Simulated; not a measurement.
# Cd2Ni4O8, PBE +U: a self-consistent calculation at fixed positions

Program: an electronic-structure code (development build), plane waves with its own PAW datasets. The cell is a known structure type with other elements put in, then strained and with its atoms displaced. It was generated, and needn't be a real material.

## Input

Lengths are in Å, energies in eV and positions fractional. Keys for the starting density, mixing and convergence are left out.

```yaml
crystal:
  lattice:
    - [-0.009893, 4.335745, 4.396572]
    - [4.343586, -0.097828, 4.484506]
    - [4.34132, 4.421413, -0.095561]
  atoms:
    - { symbol: Cd, position: [0.981762, 0.004075, 0.975692] }
    - { symbol: Cd, position: [0.243605, 0.253199, 0.265857] }
    - { symbol: Ni, position: [0.612094, 0.627483, 0.631509] }
    - { symbol: Ni, position: [0.133523, 0.631078, 0.611724] }
    - { symbol: Ni, position: [0.63849, 0.634541, 0.125715] }
    - { symbol: Ni, position: [0.61942, 0.140174, 0.626162] }
    - { symbol: O, position: [0.369297, 0.416215, 0.402872] }
    - { symbol: O, position: [0.436156, 0.830931, 0.860652] }
    - { symbol: O, position: [0.398682, 0.381918, 0.805037] }
    - { symbol: O, position: [0.863699, 0.418999, 0.854046] }
    - { symbol: O, position: [0.822238, 0.401613, 0.386848] }
    - { symbol: O, position: [0.85911, 0.863685, 0.857733] }
    - { symbol: O, position: [0.424291, 0.817056, 0.371853] }
    - { symbol: O, position: [0.838617, 0.844865, 0.446902] }
kpoints:
  mp_grid: { grid: [4, 4, 4], shift: [0.0, 0.0, 0.0] }
magnetization:
  spin_polarized: true
scf:
  occupations: { method: fermi_dirac }
hamiltonian:
  pseudopotentials: { kind: paw }
  xc: pbe
  hubbard:
    projectors: all-electron-ortho-atomic
    sites: [{ species: Ni, l: d, u_eff: 5.73 }]
basis:
  ecutwfc: 420
```

## Result

- Free energy: -44389.5082 eV per cell, -3170.6792 eV per atom (its zero depends on the PAW datasets)
- Energy extrapolated to zero smearing: -44389.4020 eV per cell
- Valence electrons: 160
- k-points at the start of the run: 36
- Spin: collinear
- Total spin moment of the cell: about 4.0 μB

Electrons near each atom are the smooth valence density's integral over a sphere (radii in Å: Cd 1.40, Ni 1.38, O 0.95). The spheres may overlap, only waves up to 11 Å⁻¹ are summed, and the values aren't ionic charges. The spin moments are the program's own, from other spheres that don't overlap.

| Atom | Electrons | Spin moment, μB |
|---|---|---|
| Cd 1 | 18.94 | -0.03 |
| Cd 2 | 18.74 | -0.01 |
| Ni 3 | 17.93 | 1.26 |
| Ni 4 | 17.79 | 1.36 |
| Ni 5 | 17.79 | 1.39 |
| Ni 6 | 17.70 | 1.41 |
| O 7 | 5.61 | -0.19 |
| O 8 | 5.55 | -0.27 |
| O 9 | 5.60 | -0.19 |
| O 10 | 5.55 | -0.27 |
| O 11 | 5.60 | -0.16 |
| O 12 | 5.67 | -0.13 |
| O 13 | 5.60 | -0.15 |
| O 14 | 5.53 | -0.32 |

Long-wave Fourier components of the smooth valence density, as its integral over the cell times exp(-iG·r), in electrons:

| h k l | d, Å | Re | Im |
|---|---|---|---|
| 0 1 0 | 5.174 | -12.2 | 11.5 |
| 0 0 1 | 5.170 | -13.3 | 13.2 |
| 1 0 0 | 5.042 | -11.5 | 12.5 |
| 1 1 1 | 5.027 | -12.0 | -3.17 |
| 1 1 0 | 4.485 | -0.30 | 0.70 |
| 1 0 1 | 4.425 | 1.66 | 5.49 |
| 0 1 1 | 4.347 | 4.91 | 3.88 |
| 0 1 -1 | 3.217 | 29.7 | -1.19 |
| 1 0 -1 | 3.125 | 29.8 | 5.70 |
| 1 2 1 | 3.119 | 28.6 | 3.52 |
| 1 -1 0 | 3.105 | 29.9 | 5.24 |
| 1 1 2 | 3.097 | 28.8 | 6.19 |
| 2 1 1 | 3.087 | 27.3 | 0.11 |
| 1 1 -1 | 2.725 | 29.7 | -36.2 |

This state isn't known to be the ground state.
